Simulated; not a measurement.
# LaCsNb2O7, PBE: a self-consistent calculation at fixed positions

Program: an electronic-structure code (development build), plane waves with its own PAW datasets. The cell matches entry 2004917 of the Crystallography Open Database, at 0.985 times its volume per atom.

## Input

Lengths are in Å, energies in eV and positions fractional. Keys for the starting density, mixing and convergence are left out.

```yaml
crystal:
  lattice:
    - [3.888004, 0.0, 0.0]
    - [0.0, 3.888004, 0.0]
    - [0.0, 0.0, 11.102897]
  atoms:
    - { symbol: La, position: [0.0, 0.0, 0.0] }
    - { symbol: Cs, position: [0.0, 0.0, 0.5] }
    - { symbol: Nb, position: [0.5, 0.5, 0.20139] }
    - { symbol: Nb, position: [0.5, 0.5, 0.79861] }
    - { symbol: O, position: [0.0, 0.5, 0.1634] }
    - { symbol: O, position: [0.5, 0.0, 0.1634] }
    - { symbol: O, position: [0.0, 0.5, 0.8366] }
    - { symbol: O, position: [0.5, 0.0, 0.8366] }
    - { symbol: O, position: [0.5, 0.5, 0.3569] }
    - { symbol: O, position: [0.5, 0.5, 0.6431] }
    - { symbol: O, position: [0.5, 0.5, 0.0] }
kpoints:
  mp_grid: { grid: [5, 5, 2], shift: [0.0, 0.0, 0.5] }
magnetization:
  spin_polarized: false
scf:
  occupations: { method: fermi_dirac }
  lower_state_search: "off"
hamiltonian:
  pseudopotentials: { kind: paw }
  xc: pbe
basis:
  ecutwfc: 420
```

## Result

- Free energy: -25011.1387 eV per cell, -2273.7399 eV per atom (its zero depends on the PAW datasets)
- Energy extrapolated to zero smearing: -25011.1387 eV per cell
- Valence electrons: 88
- k-points at the start of the run: 6
- Spin: not polarised

Electrons near each atom are the smooth valence density's integral over a sphere (radii in Å: La 1.40, Cs 1.40, Nb 1.40, O 0.95). The spheres may overlap, only waves up to 11 Å⁻¹ are summed, and the values aren't ionic charges.

| Atom | Electrons |
|---|---|
| La 1 | 8.13 |
| Cs 2 | 6.70 |
| Nb 3 | 12.47 |
| Nb 4 | 12.47 |
| O 5 | 5.80 |
| O 6 | 5.80 |
| O 7 | 5.80 |
| O 8 | 5.80 |
| O 9 | 5.78 |
| O 10 | 5.78 |
| O 11 | 5.71 |

Long-wave Fourier components of the smooth valence density, as its integral over the cell times exp(-iG·r), in electrons:

| h k l | d, Å | Re | Im |
|---|---|---|---|
| 0 0 1 | 11.103 | 20.0 | 0.00 |
| 0 0 2 | 5.551 | -9.92 | 0.00 |
| 0 1 0 | 3.888 | -22.0 | 0.00 |
| 1 0 0 | 3.888 | -22.0 | 0.00 |
| 0 0 3 | 3.701 | -17.4 | 0.00 |
| 0 1 1 | 3.670 | -2.43 | 0.00 |
| 0 1 -1 | 3.670 | -2.43 | 0.00 |
| 1 0 1 | 3.670 | -2.43 | 0.00 |
| 1 0 -1 | 3.670 | -2.43 | 0.00 |
| 0 1 2 | 3.185 | 16.7 | 0.00 |
| 0 1 -2 | 3.185 | 16.7 | 0.00 |
| 1 0 2 | 3.185 | 16.7 | 0.00 |
| 1 0 -2 | 3.185 | 16.7 | 0.00 |
| 0 0 4 | 2.776 | -2.93 | 0.00 |

This state isn't known to be the ground state.
